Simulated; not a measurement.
# K3SiCl6, r2SCAN: a self-consistent calculation at fixed positions

Program: an electronic-structure code (development build), plane waves with its own PAW datasets. The cell is a known structure type with other elements put in, at an estimated volume. It was generated, and needn't be a real material.

## Input

Lengths are in Å, energies in eV and positions fractional. Keys for the starting density, mixing and convergence are left out.

```yaml
crystal:
  lattice:
    - [0.0, 4.897137, 4.897137]
    - [4.897137, 0.0, 4.897137]
    - [4.897137, 4.897137, 0.0]
  atoms:
    - { symbol: K, position: [0.25, 0.25, 0.25] }
    - { symbol: K, position: [0.75, 0.75, 0.75] }
    - { symbol: K, position: [0.0, 0.0, 0.0] }
    - { symbol: Si, position: [0.5, 0.5, 0.5] }
    - { symbol: Cl, position: [0.7098, 0.2902, 0.2902] }
    - { symbol: Cl, position: [0.2902, 0.7098, 0.2902] }
    - { symbol: Cl, position: [0.2902, 0.7098, 0.7098] }
    - { symbol: Cl, position: [0.7098, 0.2902, 0.7098] }
    - { symbol: Cl, position: [0.2902, 0.2902, 0.7098] }
    - { symbol: Cl, position: [0.7098, 0.7098, 0.2902] }
kpoints:
  mp_grid: { grid: [3, 3, 3], shift: [0.0, 0.0, 0.0] }
magnetization:
  spin_polarized: false
scf:
  occupations: { method: fermi_dirac, width: 0.0125 }
  lower_state_search: "off"
hamiltonian:
  pseudopotentials: { kind: paw }
  xc: r2scan
basis:
  ecutwfc: 500
```

## Result

- Free energy: -11780.0928 eV per cell, -1178.0093 eV per atom (its zero depends on the PAW datasets)
- Energy extrapolated to zero smearing: -11780.0904 eV per cell
- Valence electrons: 73
- k-points at the start of the run: 4
- Spin: not polarised

Electrons near each atom are the smooth valence density's integral over a sphere (radii in Å: K 1.40, Si 1.40, Cl 1.28). The spheres may overlap, only waves up to 11 Å⁻¹ are summed, and the values aren't ionic charges.

| Atom | Electrons |
|---|---|
| K 1 | 7.80 |
| K 2 | 7.80 |
| K 3 | 7.96 |
| Si 4 | 5.41 |
| Cl 5 | 6.46 |
| Cl 6 | 6.46 |
| Cl 7 | 6.46 |
| Cl 8 | 6.46 |
| Cl 9 | 6.46 |
| Cl 10 | 6.46 |

Long-wave Fourier components of the smooth valence density, as its integral over the cell times exp(-iG·r), in electrons:

| h k l | d, Å | Re | Im |
|---|---|---|---|
| 0 0 1 | 5.655 | -4.06 | 0.00 |
| 0 1 0 | 5.655 | -4.06 | 0.00 |
| 1 0 0 | 5.655 | -4.06 | 0.00 |
| 1 1 1 | 5.655 | -4.06 | 0.00 |
| 0 1 1 | 4.897 | 7.81 | 0.00 |
| 1 0 1 | 4.897 | 7.81 | 0.00 |
| 1 1 0 | 4.897 | 7.81 | 0.00 |
| 0 1 -1 | 3.463 | 11.9 | 0.00 |
| 1 0 -1 | 3.463 | 11.9 | 0.00 |
| 1 1 2 | 3.463 | 11.9 | 0.00 |
| 1 2 1 | 3.463 | 11.9 | 0.00 |
| 1 -1 0 | 3.463 | 11.9 | 0.00 |
| 2 1 1 | 3.463 | 11.9 | 0.00 |
| 0 1 2 | 2.953 | 5.35 | 0.00 |

This state isn't known to be the ground state.
